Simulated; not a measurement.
# Rh2BaGe2, PBE with spin-orbit coupling: a self-consistent calculation at fixed positions

Program: an electronic-structure code (development build), plane waves with its own PAW datasets. The cell is a known structure type with other elements put in, at an estimated volume. It was generated, and needn't be a real material.

## Input

Lengths are in Å, energies in eV and positions fractional. Keys for the starting density, mixing and convergence are left out.

```yaml
crystal:
  lattice:
    - [0.0, 4.309487, 0.0]
    - [4.309487, 0.0, 0.0]
    - [2.154743, 2.154743, -5.394715]
  atoms:
    - { symbol: Rh, position: [0.75, 0.25, 0.5], spin: 1, spin_axis: [0.34777, 0.34777, -0.8707] }
    - { symbol: Rh, position: [0.25, 0.75, 0.5], spin: 1, spin_axis: [0.34777, 0.34777, -0.8707] }
    - { symbol: Ba, position: [0.0, 0.0, 0.0] }
    - { symbol: Ge, position: [0.38, 0.38, 0.24] }
    - { symbol: Ge, position: [0.62, 0.62, 0.76] }
kpoints:
  mp_grid: { grid: [5, 5, 4], shift: [0.5, 0.5, 0.0] }
magnetization:
  noncollinear: true
  spin_orbit: true
scf:
  occupations: { method: gaussian, width: 0.0436 }
hamiltonian:
  pseudopotentials: { kind: paw_fr }
  xc: pbe
basis:
  ecutwfc: 420
```

## Result

- Free energy: -27356.9908 eV per cell, -5471.3982 eV per atom (its zero depends on the PAW datasets)
- Energy extrapolated to zero smearing: -27356.9900 eV per cell
- Valence electrons: 72
- k-points at the start of the run: 33
- Spin: spinor wavefunctions, with every site's spin moment under 0.01 μB

Electrons near each atom are the smooth valence density's integral over a sphere (radii in Å: Rh 1.40, Ba 1.40, Ge 1.40). The spheres may overlap, only waves up to 11 Å⁻¹ are summed, and the values aren't ionic charges.

| Atom | Electrons |
|---|---|
| Rh 1 | 16.22 |
| Rh 2 | 16.22 |
| Ba 3 | 7.47 |
| Ge 4 | 13.13 |
| Ge 5 | 13.13 |

Long-wave Fourier components of the smooth valence density, as its integral over the cell times exp(-iG·r), in electrons:

| h k l | d, Å | Re | Im |
|---|---|---|---|
| 0 0 1 | 5.395 | -20.9 | 0.00 |
| 0 1 0 | 4.002 | -10.9 | 0.00 |
| 1 0 0 | 4.002 | -10.9 | 0.00 |
| 0 1 1 | 4.002 | -10.9 | 0.00 |
| 1 0 1 | 4.002 | -10.9 | 0.00 |
| 1 -1 0 | 3.047 | 1.32 | 0.00 |
| 1 1 1 | 3.047 | 1.33 | 0.00 |
| 0 1 -1 | 2.761 | 14.6 | 0.00 |
| 1 0 -1 | 2.761 | 14.6 | 0.00 |
| 0 1 2 | 2.761 | 14.6 | 0.00 |
| 1 0 2 | 2.761 | 14.6 | 0.00 |
| 0 0 2 | 2.697 | 3.92 | 0.00 |
| 1 1 0 | 2.653 | 22.9 | 0.00 |
| 1 -1 1 | 2.653 | 22.9 | 0.00 |

This state isn't known to be the ground state.
